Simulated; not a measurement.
# MgCl2O2H4, PBE: a self-consistent calculation at fixed positions

Program: an electronic-structure code (development build), plane waves with its own PAW datasets. The cell is strained, with displaced atoms. It was generated, and needn't be a real material.

## Input

Lengths are in Å, energies in eV and positions fractional. Keys for the starting density, mixing and convergence are left out.

```yaml
crystal:
  lattice:
    - [3.844892, 4.27222, 0.010109]
    - [3.844719, -4.27207, -0.03317]
    - [0.602649, -0.018233, -3.531159]
  atoms:
    - { symbol: Mg, position: [0.97913, 0.002067, 0.011915] }
    - { symbol: Cl, position: [0.250699, 0.258485, 0.409782] }
    - { symbol: Cl, position: [0.766025, 0.766459, 0.555148] }
    - { symbol: O, position: [0.231952, 0.754135, 0.986595] }
    - { symbol: O, position: [0.765161, 0.225382, 0.020497] }
    - { symbol: H, position: [0.385196, 0.763072, 0.864057] }
    - { symbol: H, position: [0.212653, 0.607664, 0.180167] }
    - { symbol: H, position: [0.60384, 0.230476, 0.14208] }
    - { symbol: H, position: [0.762568, 0.393434, 0.858183] }
kpoints:
  mp_grid: { grid: [3, 3, 5], shift: [0.5, 0.0, 0.0] }
magnetization:
  spin_polarized: false
scf:
  occupations: { method: fermi_dirac }
  lower_state_search: "off"
hamiltonian:
  pseudopotentials: { kind: paw }
  xc: pbe
basis:
  ecutwfc: 420
```

## Result

- Free energy: -5287.7225 eV per cell, -587.5247 eV per atom (its zero depends on the PAW datasets)
- Energy extrapolated to zero smearing: -5287.7225 eV per cell
- Valence electrons: 40
- k-points at the start of the run: 23
- Spin: not polarised

Electrons near each atom are the smooth valence density's integral over a sphere (radii in Å: Mg 1.40, Cl 1.28, O 0.95, H 0.66). The spheres may overlap, only waves up to 11 Å⁻¹ are summed, and the values aren't ionic charges.

| Atom | Electrons |
|---|---|
| Mg 1 | 9.36 |
| Cl 2 | 6.24 |
| Cl 3 | 6.28 |
| O 4 | 6.02 |
| O 5 | 5.97 |
| H 6 | 1.13 |
| H 7 | 0.94 |
| H 8 | 1.00 |
| H 9 | 0.82 |

Long-wave Fourier components of the smooth valence density, as its integral over the cell times exp(-iG·r), in electrons:

| h k l | d, Å | Re | Im |
|---|---|---|---|
| 1 0 0 | 5.674 | 9.39 | 1.02 |
| 0 1 0 | 5.664 | 8.93 | -0.06 |
| 1 -1 0 | 4.272 | 5.72 | 1.91 |
| 1 1 0 | 3.788 | 9.89 | 2.99 |
| 0 0 1 | 3.529 | 10.9 | -1.74 |
| 0 1 1 | 3.195 | 2.87 | -0.77 |
| 1 0 1 | 3.175 | 4.69 | 0.16 |
| 1 0 -1 | 2.846 | 9.21 | 1.07 |
| 2 0 0 | 2.837 | -9.09 | 2.24 |
| 1 1 1 | 2.836 | 22.8 | 0.60 |
| 0 2 0 | 2.832 | -8.78 | -0.29 |
| 0 1 -1 | 2.829 | 11.1 | 0.02 |
| 1 -1 -1 | 2.735 | -8.17 | 2.09 |
| 1 -1 1 | 2.707 | -7.33 | 0.36 |

This state isn't known to be the ground state.
